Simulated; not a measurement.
# P4K4Pd2, PBEsol: a self-consistent calculation at fixed positions

Program: an electronic-structure code (development build), plane waves with its own PAW datasets. The cell is strained, with displaced atoms. It was generated, and needn't be a real material.

## Input

Lengths are in Å, energies in eV and positions fractional. Keys for the starting density, mixing and convergence are left out.

```yaml
crystal:
  lattice:
    - [6.397021, -0.027338, 0.038123]
    - [3.228403, -7.028229, 0.024053]
    - [-0.035394, 0.004238, -5.965723]
  atoms:
    - { symbol: P, position: [0.27941, 0.773414, 0.74099] }
    - { symbol: P, position: [0.703101, 0.240767, 0.235549] }
    - { symbol: P, position: [0.068082, 0.22261, 0.268557] }
    - { symbol: P, position: [0.974324, 0.737018, 0.760733] }
    - { symbol: K, position: [0.419412, 0.130176, 0.767121] }
    - { symbol: K, position: [0.554947, 0.847004, 0.2275] }
    - { symbol: Pd, position: [0.995676, 0.020812, 0.007177] }
    - { symbol: Pd, position: [0.012316, 0.998778, 0.504148] }
    - { symbol: K, position: [0.710195, 0.5775, 0.741047] }
    - { symbol: K, position: [0.239841, 0.467133, 0.266962] }
kpoints:
  mp_grid: { grid: [3, 3, 3], shift: [0.5, 0.5, 0.5] }
magnetization:
  spin_polarized: false
scf:
  occupations: { method: fermi_dirac, width: 0.0498 }
  lower_state_search: "off"
hamiltonian:
  pseudopotentials: { kind: paw }
  xc: pbesol
basis:
  ecutwfc: 420
```

## Result

- Free energy: -22839.3773 eV per cell, -2283.9377 eV per atom (its zero depends on the PAW datasets)
- Energy extrapolated to zero smearing: -22839.3772 eV per cell
- Valence electrons: 92
- k-points at the start of the run: 14
- Spin: not polarised

Electrons near each atom are the smooth valence density's integral over a sphere (radii in Å: P 1.39, K 1.40, Pd 1.40). The spheres may overlap, only waves up to 11 Å⁻¹ are summed, and the values aren't ionic charges.

| Atom | Electrons |
|---|---|
| P 1 | 4.86 |
| P 2 | 4.54 |
| P 3 | 4.69 |
| P 4 | 4.67 |
| K 5 | 7.84 |
| K 6 | 7.83 |
| Pd 7 | 17.37 |
| Pd 8 | 17.38 |
| K 9 | 8.07 |
| K 10 | 7.99 |

Long-wave Fourier components of the smooth valence density, as its integral over the cell times exp(-iG·r), in electrons:

| h k l | d, Å | Re | Im |
|---|---|---|---|
| 0 1 0 | 7.014 | 29.5 | 0.72 |
| 0 0 1 | 5.965 | 0.57 | -0.20 |
| 1 1 0 | 5.839 | 20.5 | -4.73 |
| 1 0 0 | 5.801 | 22.6 | -3.20 |
| 0 1 -1 | 4.547 | 9.09 | -2.26 |
| 0 1 1 | 4.541 | -5.42 | -1.14 |
| 1 1 -1 | 4.197 | -4.08 | 0.50 |
| 1 0 -1 | 4.180 | 1.77 | 3.69 |
| 1 1 1 | 4.149 | 2.04 | -1.33 |
| 1 0 1 | 4.138 | -4.85 | 1.11 |
| 1 2 0 | 3.791 | 27.9 | -6.14 |
| 1 -1 0 | 3.760 | 25.0 | 1.41 |
| 0 2 0 | 3.507 | 22.4 | -6.70 |
| 1 2 -1 | 3.211 | 20.6 | -1.18 |

This state isn't known to be the ground state.
